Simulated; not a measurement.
# I6Sb2, r2SCAN with spin-orbit coupling: a self-consistent calculation at fixed positions

Program: an electronic-structure code (development build), plane waves with its own PAW datasets. The cell is a known structure type with other elements put in, at an estimated volume. It was generated, and needn't be a real material.

## Input

Lengths are in Å, energies in eV and positions fractional. Keys for the starting density, mixing and convergence are left out.

```yaml
crystal:
  lattice:
    - [6.553373, 0.0, 0.0]
    - [0.0, 6.553373, 0.0]
    - [0.0, 0.0, 6.553373]
  atoms:
    - { symbol: I, position: [0.25, 0.0, 0.5] }
    - { symbol: I, position: [0.5, 0.75, 0.0] }
    - { symbol: I, position: [0.75, 0.0, 0.5] }
    - { symbol: I, position: [0.5, 0.25, 0.0] }
    - { symbol: I, position: [0.0, 0.5, 0.75] }
    - { symbol: I, position: [0.0, 0.5, 0.25] }
    - { symbol: Sb, position: [0.0, 0.0, 0.0] }
    - { symbol: Sb, position: [0.5, 0.5, 0.5] }
kpoints:
  mp_grid: { grid: [3, 3, 3], shift: [0.0, 0.0, 0.0] }
magnetization:
  noncollinear: true
  spin_orbit: true
scf:
  occupations: { method: fermi_dirac }
hamiltonian:
  pseudopotentials: { kind: paw_fr }
  xc: r2scan
basis:
  ecutwfc: 500
```

## Result

- Free energy: -58070.3614 eV per cell, -7258.7952 eV per atom (its zero depends on the PAW datasets)
- Energy extrapolated to zero smearing: -58070.2451 eV per cell
- Valence electrons: 132
- k-points at the start of the run: 4
- Spin: spinor wavefunctions, with every site's spin moment under 0.01 μB

Electrons near each atom are the smooth valence density's integral over a sphere (radii in Å: I 1.40, Sb 1.40). The spheres may overlap, only waves up to 11 Å⁻¹ are summed, and the values aren't ionic charges.

| Atom | Electrons |
|---|---|
| I 1 | 15.00 |
| I 2 | 15.00 |
| I 3 | 15.00 |
| I 4 | 15.00 |
| I 5 | 15.00 |
| I 6 | 15.00 |
| Sb 7 | 12.63 |
| Sb 8 | 12.63 |

Long-wave Fourier components of the smooth valence density, as the integral over the cell of the density times exp(-iG·r), in electrons:

| h k l | d, Å | Re | Im |
|---|---|---|---|
| 0 1 1 | 4.634 | -3.78 | 0.00 |
| 0 1 -1 | 4.634 | -3.78 | 0.00 |
| 1 0 1 | 4.634 | -3.78 | 0.00 |
| 1 0 -1 | 4.634 | -3.78 | 0.00 |
| 1 1 0 | 4.634 | -3.78 | 0.00 |
| 1 -1 0 | 4.634 | -3.78 | 0.00 |
| 0 0 2 | 3.277 | 40.1 | 0.00 |
| 0 2 0 | 3.277 | 40.1 | 0.00 |
| 2 0 0 | 3.277 | 40.1 | 0.00 |
| 0 1 2 | 2.931 | 39.5 | 0.00 |
| 0 1 -2 | 2.931 | 39.5 | 0.00 |
| 0 2 1 | 2.931 | -39.5 | 0.00 |
| 0 2 -1 | 2.931 | -39.5 | 0.00 |
| 1 0 2 | 2.931 | -39.5 | 0.00 |

A later search on this cell and these settings reached a state 5.2 meV per atom lower, so the state above isn't the ground state.
